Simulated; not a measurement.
# Cs2MoCl5Br, r2SCAN: a self-consistent calculation at fixed positions

Program: an electronic-structure code (development build), plane waves with its own PAW datasets. The cell is a crystal's, with a point defect. It was generated, and needn't be a real material.

## Input

Lengths are in Å, energies in eV and positions fractional. Keys for the starting density, mixing and convergence are left out.

```yaml
crystal:
  lattice:
    - [0.127204, 5.365269, 5.506047]
    - [5.190544, 0.287502, 5.345748]
    - [5.356859, 5.371285, 0.121188]
  atoms:
    - { symbol: Cs, position: [0.243102, 0.268562, 0.244132] }
    - { symbol: Cs, position: [0.75332, 0.75011, 0.756203] }
    - { symbol: Mo, position: [0.998028, 0.012852, 0.988199] }
    - { symbol: Cl, position: [0.219288, 0.774115, 0.241181] }
    - { symbol: Cl, position: [0.238592, 0.767699, 0.773687] }
    - { symbol: Cl, position: [0.766561, 0.238506, 0.767696] }
    - { symbol: Cl, position: [0.765876, 0.252228, 0.216611] }
    - { symbol: Br, position: [0.234967, 0.233238, 0.774258] }
    - { symbol: Cl, position: [0.773912, 0.768579, 0.23057] }
kpoints:
  mp_grid: { grid: [3, 3, 3], shift: [0.0, 0.0, 0.5] }
magnetization:
  spin_polarized: false
scf:
  occupations: { method: fermi_dirac }
  lower_state_search: "off"
hamiltonian:
  pseudopotentials: { kind: paw }
  xc: r2scan
total_charge: -1
basis:
  ecutwfc: 500
```

## Result

- Free energy: -24559.6901 eV per cell, -2728.8545 eV per atom (its zero depends on the PAW datasets)
- Energy extrapolated to zero smearing: -24559.5044 eV per cell
- Valence electrons: 75
- k-points at the start of the run: 14
- Spin: not polarised

Electrons near each atom are the smooth valence density's integral over a sphere (radii in Å: Cs 1.40, Mo 1.40, Cl 1.28, Br 1.40). The spheres may overlap, only waves up to 11 Å⁻¹ are summed, and the values aren't ionic charges.

| Atom | Electrons |
|---|---|
| Cs 1 | 6.70 |
| Cs 2 | 6.70 |
| Mo 3 | 12.63 |
| Cl 4 | 6.26 |
| Cl 5 | 6.29 |
| Cl 6 | 6.30 |
| Cl 7 | 6.28 |
| Br 8 | 6.23 |
| Cl 9 | 6.26 |

Long-wave Fourier components of the smooth valence density, as its integral over the cell times exp(-iG·r), in electrons:

| h k l | d, Å | Re | Im |
|---|---|---|---|
| 1 1 1 | 6.286 | 16.0 | 0.15 |
| 0 0 1 | 6.100 | 17.0 | 0.53 |
| 1 0 0 | 6.080 | 16.4 | 0.46 |
| 0 1 0 | 5.841 | 14.0 | -0.64 |
| 1 1 0 | 5.359 | 11.2 | -0.59 |
| 1 0 1 | 5.213 | 10.4 | 0.39 |
| 0 1 1 | 5.204 | 10.5 | 0.01 |
| 2 1 1 | 3.841 | 9.93 | -0.15 |
| 1 1 2 | 3.792 | 8.84 | 0.40 |
| 1 0 -1 | 3.752 | 9.75 | 0.80 |
| 1 2 1 | 3.716 | 9.40 | -0.65 |
| 0 1 -1 | 3.641 | 9.05 | -2.56 |
| 1 -1 0 | 3.583 | 7.97 | 0.08 |
| 2 2 1 | 3.273 | 7.83 | -1.04 |

This state isn't known to be the ground state.
